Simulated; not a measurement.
# Ir3Pt, PBE0: a self-consistent calculation at fixed positions

Program: an electronic-structure code (development build), plane waves with its own PAW datasets. The cell is a known structure type with other elements put in, then strained and with its atoms displaced. It was generated, and needn't be a real material.

## Input

Lengths are in Å, energies in eV and positions fractional. Keys for the starting density, mixing and convergence are left out.

```yaml
crystal:
  lattice:
    - [3.860844, -0.002351, 0.055532]
    - [-0.002351, 3.885492, -0.051074]
    - [0.055532, -0.051074, 3.86908]
  atoms:
    - { symbol: Ir, position: [0.964209, 0.542139, 0.508391] }
    - { symbol: Ir, position: [0.538638, 0.91197, 0.477102] }
    - { symbol: Ir, position: [0.52662, 0.463719, 0.940737] }
    - { symbol: Pt, position: [0.995755, 0.978706, 0.08407] }
kpoints:
  mp_grid: { grid: [3, 3, 3], shift: [0, 0, 0] }
magnetization:
  spin_polarized: false
scf:
  occupations: { method: fermi_dirac }
hamiltonian:
  pseudopotentials: { kind: paw }
  xc: pbe0
basis:
  ecutwfc: 420
```

## Result

The hybrid ran on the mesh above. Its free energy and density were then corrected to a 5×5×5 mesh, by adding the change that a PBE run showed between the two meshes.

- Free energy: -48320.8647 eV per cell, -12080.2162 eV per atom (its zero depends on the PAW datasets)
- Valence electrons: 69
- k-points at the start of the run: 14
- Spin: not polarised

Electrons near each atom are the smooth valence density's integral over a sphere (radii in Å: Ir 1.40, Pt 1.40). The spheres may overlap, only waves up to 11 Å⁻¹ are summed, and the values aren't ionic charges.

| Atom | Electrons |
|---|---|
| Ir 1 | 16.69 |
| Ir 2 | 16.70 |
| Ir 3 | 16.28 |
| Pt 4 | 17.54 |

Long-wave Fourier components of the smooth valence density, as its integral over the cell times exp(-iG·r), in electrons:

| h k l | d, Å | Re | Im |
|---|---|---|---|
| 0 1 0 | 3.885 | -0.24 | 8.60 |
| 0 0 1 | 3.867 | -1.47 | -3.27 |
| 1 0 0 | 3.860 | 1.15 | 8.01 |
| 0 1 -1 | 2.777 | -0.61 | 1.92 |
| 1 0 1 | 2.772 | -0.06 | -9.21 |
| 1 -1 0 | 2.739 | 3.95 | -2.34 |
| 1 1 0 | 2.737 | 1.23 | -0.28 |
| 0 1 1 | 2.705 | 3.32 | -17.3 |
| 1 0 -1 | 2.693 | 0.35 | 3.92 |
| 1 -1 1 | 2.277 | 25.3 | -6.10 |
| 1 1 1 | 2.236 | 26.1 | 2.47 |
| 1 1 -1 | 2.232 | 25.9 | 3.95 |
| 1 -1 -1 | 2.195 | 21.0 | -3.49 |
| 0 2 0 | 1.942 | 17.6 | 6.00 |

This state isn't known to be the ground state.
